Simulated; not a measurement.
# Ho2Au2Ge2, r2SCAN with spin-orbit coupling: a self-consistent calculation at fixed positions

Program: an electronic-structure code (development build), plane waves with its own PAW datasets. The cell matches entry 1510163 of the Crystallography Open Database, at 1.037 times its volume per atom.

## Input

Lengths are in Å, energies in eV and positions fractional. Keys for the starting density, mixing and convergence are left out.

```yaml
crystal:
  lattice:
    - [4.454205, 0.0, 0.0]
    - [-2.227102, 3.857457, 0.0]
    - [0.0, 0.0, 7.320037]
  atoms:
    - { symbol: Ho, position: [0.0, 0.0, 0.9628], spin: 4, spin_axis: [1.0, 0.0, 0.0] }
    - { symbol: Ho, position: [0.0, 0.0, 0.4628], spin: 4, spin_axis: [1.0, 0.0, 0.0] }
    - { symbol: Au, position: [0.3333, 0.6667, 0.25] }
    - { symbol: Au, position: [0.6666, 0.3333, 0.75] }
    - { symbol: Ge, position: [0.3333, 0.6667, 0.6705] }
    - { symbol: Ge, position: [0.6666, 0.3333, 0.1705] }
kpoints:
  mp_grid: { grid: [5, 5, 3], shift: [0.0, 0.0, 0.5] }
magnetization:
  noncollinear: true
  spin_orbit: true
scf:
  occupations: { method: gaussian, width: 0.0736 }
hamiltonian:
  pseudopotentials: { kind: paw_fr }
  xc: r2scan
basis:
  ecutwfc: 500
```

## Result

- Free energy: -57504.6493 eV per cell, -9584.1082 eV per atom (its zero depends on the PAW datasets)
- Energy extrapolated to zero smearing: -57504.6380 eV per cell
- Valence electrons: 108
- k-points at the start of the run: 40
- Spin: spinor wavefunctions
- Total spin moment of the cell: about (7.6, 0.0, 0.0) μB

Electrons near each atom are the smooth valence density's integral over a sphere (radii in Å: Ho 1.40, Au 1.40, Ge 1.40). The spheres may overlap, only waves up to 11 Å⁻¹ are summed, and the values aren't ionic charges. The spin moments are the program's own, under a smooth weight round each atom that overlaps its neighbours', so an atom can show some of a neighbour's spin and they needn't add up to the total.

| Atom | Electrons | Spin moment (x, y, z), μB |
|---|---|---|
| Ho 1 | 18.76 | 3.66, 0.00, 0.00 |
| Ho 2 | 18.76 | 3.66, 0.00, 0.00 |
| Au 3 | 18.06 | 0.00, 0.00, 0.00 |
| Au 4 | 18.06 | 0.00, 0.00, 0.00 |
| Ge 5 | 13.08 | -0.01, 0.00, 0.00 |
| Ge 6 | 13.08 | -0.01, 0.00, 0.00 |

Long-wave Fourier components of the smooth valence density, as its integral over the cell times exp(-iG·r), in electrons:

| h k l | d, Å | Re | Im |
|---|---|---|---|
| 0 1 0 | 3.857 | 6.02 | 0.00 |
| 1 0 0 | 3.857 | 6.00 | -0.01 |
| 1 -1 0 | 3.857 | 6.00 | -0.01 |
| 0 0 2 | 3.660 | -11.7 | -4.41 |
| 0 1 1 | 3.413 | 6.73 | -8.68 |
| 0 1 -1 | 3.413 | -6.73 | -8.68 |
| 1 0 1 | 3.413 | -6.73 | 8.68 |
| 1 0 -1 | 3.413 | 6.73 | 8.68 |
| 1 -1 1 | 3.413 | 6.73 | -8.68 |
| 1 -1 -1 | 3.413 | -6.73 | -8.68 |
| 0 1 2 | 2.655 | 37.1 | 18.6 |
| 0 1 -2 | 2.655 | 37.1 | -18.6 |
| 1 0 2 | 2.655 | 37.1 | 18.6 |
| 1 0 -2 | 2.655 | 37.1 | -18.6 |

This state isn't known to be the ground state. An open f shell has many self-consistent states, and a run often ends in a higher one.
